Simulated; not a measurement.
# HoCl3, a composed functional: a self-consistent calculation at fixed positions

Program: an electronic-structure code (development build), plane waves with its own PAW datasets. The system is an isolated atom, molecule or cluster in a periodic box.

## Input

Lengths are in Å, energies in eV and positions fractional. Keys for the starting density, mixing and convergence are left out.

```yaml
crystal:
  lattice:
    - [10.71062, 0.0, 0.0]
    - [0.0, 14.779286, 0.0]
    - [0.0, 0.0, 13.978413]
  atoms:
    - { symbol: Ho, position: [0.483550087, 0.498389171, 0.448898531] }
    - { symbol: Cl, position: [0.447549443, 0.32389908, 0.342456405] }
    - { symbol: Cl, position: [0.446939314, 0.67610092, 0.348276115] }
    - { symbol: Cl, position: [0.553060686, 0.494644997, 0.657543595] }
kpoints:
  mp_grid: { grid: [1, 1, 1], shift: [0.0, 0.0, 0.0] }
magnetization:
  spin_polarized: false
scf:
  occupations: { method: fermi_dirac }
  lower_state_search: standard
hamiltonian:
  pseudopotentials: { kind: paw }
  xc: { exchange: r2scan, correlation: pbe }
basis:
  ecutwfc: 500
```

## Result

- Free energy: -14581.1824 eV per cell, -3645.2956 eV per atom (its zero depends on the PAW datasets)
- Energy extrapolated to zero smearing: -14580.9246 eV per cell
- Valence electrons: 42
- k-points at the start of the run: 1
- Spin: not polarised

Electrons near each atom are the smooth valence density's integral over a sphere (radii in Å: Ho 1.40, Cl 1.28). The spheres may overlap, only waves up to 11 Å⁻¹ are summed, and the values aren't ionic charges.

| Atom | Electrons |
|---|---|
| Ho 1 | 18.51 |
| Cl 2 | 6.11 |
| Cl 3 | 6.11 |
| Cl 4 | 6.11 |

Long-wave Fourier components of the smooth valence density, as its integral over the cell times exp(-iG·r), in electrons:

| h k l | d, Å | Re | Im |
|---|---|---|---|
| 0 1 0 | 14.779 | -33.0 | -0.44 |
| 0 0 1 | 13.978 | -30.4 | -11.9 |
| 1 0 0 | 10.711 | -38.8 | -4.23 |
| 0 1 1 | 10.156 | 25.3 | 5.50 |
| 0 1 -1 | 10.156 | 25.3 | -5.25 |
| 1 1 0 | 8.673 | 30.9 | 2.14 |
| 1 -1 0 | 8.673 | 30.7 | 1.31 |
| 1 0 1 | 8.502 | 22.3 | 14.1 |
| 1 0 -1 | 8.502 | 34.5 | -7.98 |
| 0 2 0 | 7.390 | 17.0 | 0.81 |
| 1 1 1 | 7.370 | -20.0 | -6.96 |
| 1 1 -1 | 7.370 | -28.0 | 3.32 |
| 1 -1 1 | 7.370 | -19.8 | -6.88 |
| 1 -1 -1 | 7.370 | -27.8 | 3.75 |

This state isn't known to be the ground state.
